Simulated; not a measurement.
# Ba2Zn2P2F2, a composed functional: a self-consistent calculation at fixed positions

Program: an electronic-structure code (development build), plane waves with its own PAW datasets. The cell is strained, with displaced atoms. It was generated, and needn't be a real material.

## Input

Lengths are in Å, energies in eV and positions fractional. Keys for the starting density, mixing and convergence are left out.

```yaml
crystal:
  lattice:
    - [4.152989, 0.017141, -0.020781]
    - [0.017141, 4.149894, 0.006666]
    - [-0.047285, 0.015167, 9.40628]
  atoms:
    - { symbol: Ba, position: [0.27287, 0.198167, 0.335327] }
    - { symbol: Ba, position: [0.692857, 0.699291, 0.665001] }
    - { symbol: Zn, position: [0.163031, 0.806773, 0.96427] }
    - { symbol: Zn, position: [0.791721, 0.242168, 0.019081] }
    - { symbol: P, position: [0.704447, 0.722945, 0.149936] }
    - { symbol: P, position: [0.171209, 0.192989, 0.850941] }
    - { symbol: F, position: [0.255914, 0.745165, 0.509114] }
    - { symbol: F, position: [0.779458, 0.243677, 0.515832] }
kpoints:
  mp_grid: { grid: [3, 3, 1], shift: [0, 0, 0] }
magnetization:
  spin_polarized: false
scf:
  occupations: { method: cold, width: 0.1286 }
hamiltonian:
  pseudopotentials: { kind: paw }
  xc: { preset: r2scan0, exx: 0.156 }
basis:
  ecutwfc: 500
```

## Result

The hybrid ran on the mesh above. Its free energy and density were then corrected to a 4×4×2 mesh, by adding the change that an r2SCAN run showed between the two meshes.

- Free energy: -21724.5894 eV per cell, -2715.5737 eV per atom (its zero depends on the PAW datasets)
- Valence electrons: 68
- k-points at the start of the run: 5
- Spin: not polarised

Electrons near each atom are the smooth valence density's integral over a sphere (radii in Å: Ba 1.40, Zn 1.40, P 1.39, F 0.96). The spheres may overlap, only waves up to 11 Å⁻¹ are summed, and the values aren't ionic charges.

| Atom | Electrons |
|---|---|
| Ba 1 | 7.36 |
| Ba 2 | 7.43 |
| Zn 3 | 11.71 |
| Zn 4 | 11.49 |
| P 5 | 4.53 |
| P 6 | 5.04 |
| F 7 | 6.79 |
| F 8 | 6.77 |

Long-wave Fourier components of the smooth valence density, as its integral over the cell times exp(-iG·r), in electrons:

| h k l | d, Å | Re | Im |
|---|---|---|---|
| 0 0 1 | 9.406 | 5.37 | 2.27 |
| 0 0 2 | 4.703 | 23.6 | -0.03 |
| 1 0 0 | 4.153 | 6.46 | 0.98 |
| 0 1 0 | 4.150 | 4.57 | -0.43 |
| 1 0 -1 | 3.813 | 9.22 | -0.22 |
| 0 1 1 | 3.801 | -2.49 | -1.48 |
| 0 1 -1 | 3.792 | 10.3 | 0.01 |
| 1 0 1 | 3.785 | 6.48 | 3.29 |
| 0 0 3 | 3.135 | 7.32 | 5.02 |
| 1 0 -2 | 3.128 | -7.62 | -2.09 |
| 0 1 2 | 3.117 | 6.87 | 3.09 |
| 0 1 -2 | 3.107 | -0.68 | -5.39 |
| 1 0 2 | 3.098 | 22.9 | 4.60 |
| 1 1 0 | 2.948 | 18.8 | -5.93 |

This state isn't known to be the ground state.
